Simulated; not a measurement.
# TeSr, r2SCAN0: a self-consistent calculation at fixed positions

Program: an electronic-structure code (development build), plane waves with its own PAW datasets. The cell is a crystal's, with a point defect. It was generated, and needn't be a real material.

## Input

Lengths are in Å, energies in eV and positions fractional. Keys for the starting density, mixing and convergence are left out.

```yaml
crystal:
  lattice:
    - [0.07854, 3.316899, 3.278917]
    - [3.336761, 0.012914, 3.344543]
    - [3.318815, 3.364579, 0.03086]
  atoms:
    - { symbol: Te, position: [0.972833, 0.033466, 0.973355] }
    - { symbol: Sr, position: [0.530517, 0.49185, 0.492722] }
kpoints:
  mp_grid: { grid: [3, 3, 3], shift: [0, 0, 0] }
magnetization:
  spin_polarized: false
scf:
  occupations: { method: fermi_dirac }
hamiltonian:
  pseudopotentials: { kind: paw }
  xc: r2scan0
basis:
  ecutwfc: 500
```

## Result

The hybrid ran on the mesh above. Its free energy and density were then corrected to a 5×5×5 mesh, by adding the change that an r2SCAN run showed between the two meshes.

- Free energy: -10553.8327 eV per cell, -5276.9164 eV per atom (its zero depends on the PAW datasets)
- Valence electrons: 26
- k-points at the start of the run: 14
- Spin: not polarised

Electrons near each atom are the smooth valence density's integral over a sphere (radii in Å: Te 1.40, Sr 1.40). The spheres may overlap, only waves up to 11 Å⁻¹ are summed, and the values aren't ionic charges.

| Atom | Electrons |
|---|---|
| Te 1 | 14.28 |
| Sr 2 | 8.00 |

Long-wave Fourier components of the smooth valence density, as its integral over the cell times exp(-iG·r), in electrons:

| h k l | d, Å | Re | Im |
|---|---|---|---|
| 1 1 1 | 3.865 | 5.51 | 2.03 |
| 0 1 0 | 3.845 | 5.32 | -2.70 |
| 0 0 1 | 3.816 | 5.39 | 1.64 |
| 1 0 0 | 3.744 | 5.42 | 3.02 |
| 1 0 1 | 3.334 | 14.8 | 2.69 |
| 1 1 0 | 3.295 | 15.3 | -1.12 |
| 0 1 1 | 3.287 | 15.3 | 0.05 |
| 1 1 2 | 2.363 | 10.3 | 1.97 |
| 1 2 1 | 2.362 | 10.6 | -0.74 |
| 0 1 -1 | 2.356 | 10.0 | -2.67 |
| 2 1 1 | 2.331 | 9.95 | 1.21 |
| 1 -1 0 | 2.319 | 9.73 | 1.90 |
| 1 0 -1 | 2.294 | 10.1 | -0.71 |
| 1 0 2 | 2.016 | 2.82 | 3.11 |

This state isn't known to be the ground state.
